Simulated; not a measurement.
# Hf2Au, PBE: a self-consistent calculation at fixed positions

Program: an electronic-structure code (development build), plane waves with its own PAW datasets. The cell is strained, with displaced atoms. It was generated, and needn't be a real material.

## Input

Lengths are in Å, energies in eV and positions fractional. Keys for the starting density, mixing and convergence are left out.

```yaml
crystal:
  lattice:
    - [-0.039517, 3.2084, 0.008326]
    - [3.307927, -0.039517, 0.05368]
    - [1.537794, 1.569488, -5.900124]
  atoms:
    - { symbol: Hf, position: [0.284255, 0.375409, 0.351671] }
    - { symbol: Hf, position: [0.635524, 0.659369, 0.700911] }
    - { symbol: Au, position: [0.965111, 0.091161, 0.973521] }
kpoints:
  mp_grid: { grid: [6, 6, 3], shift: [0.0, 0.0, 0.0] }
magnetization:
  spin_polarized: false
scf:
  occupations: { method: fermi_dirac }
  lower_state_search: "off"
hamiltonian:
  pseudopotentials: { kind: paw }
  xc: pbe
basis:
  ecutwfc: 420
```

## Result

- Free energy: -44593.0416 eV per cell, -14864.3472 eV per atom (its zero depends on the PAW datasets)
- Energy extrapolated to zero smearing: -44593.0211 eV per cell
- Valence electrons: 71
- k-points at the start of the run: 56
- Spin: not polarised

Electrons near each atom are the smooth valence density's integral over a sphere (radii in Å: Hf 1.40, Au 1.40). The spheres may overlap, only waves up to 11 Å⁻¹ are summed, and the values aren't ionic charges.

| Atom | Electrons |
|---|---|
| Hf 1 | 23.88 |
| Hf 2 | 24.06 |
| Au 3 | 17.99 |

Long-wave Fourier components of the smooth valence density, as its integral over the cell times exp(-iG·r), in electrons:

| h k l | d, Å | Re | Im |
|---|---|---|---|
| 0 0 1 | 5.929 | -4.43 | 6.24 |
| 0 1 0 | 3.212 | -12.2 | -4.24 |
| 0 1 1 | 3.158 | -2.77 | -0.96 |
| 1 0 0 | 3.101 | -3.67 | -1.30 |
| 1 0 1 | 3.092 | -9.60 | 2.70 |
| 0 0 2 | 2.964 | -7.95 | 10.3 |
| 0 1 -1 | 2.578 | 37.7 | -5.05 |
| 1 0 -1 | 2.498 | 37.2 | 12.7 |
| 0 1 2 | 2.496 | 36.6 | -15.1 |
| 1 0 2 | 2.484 | 37.7 | 2.70 |
| 1 -1 0 | 2.331 | 32.2 | 16.1 |
| 1 1 1 | 2.275 | 36.1 | -2.21 |
| 1 -1 1 | 2.183 | -2.13 | 5.25 |
| 1 -1 -1 | 2.155 | -7.95 | -3.70 |

This state isn't known to be the ground state.
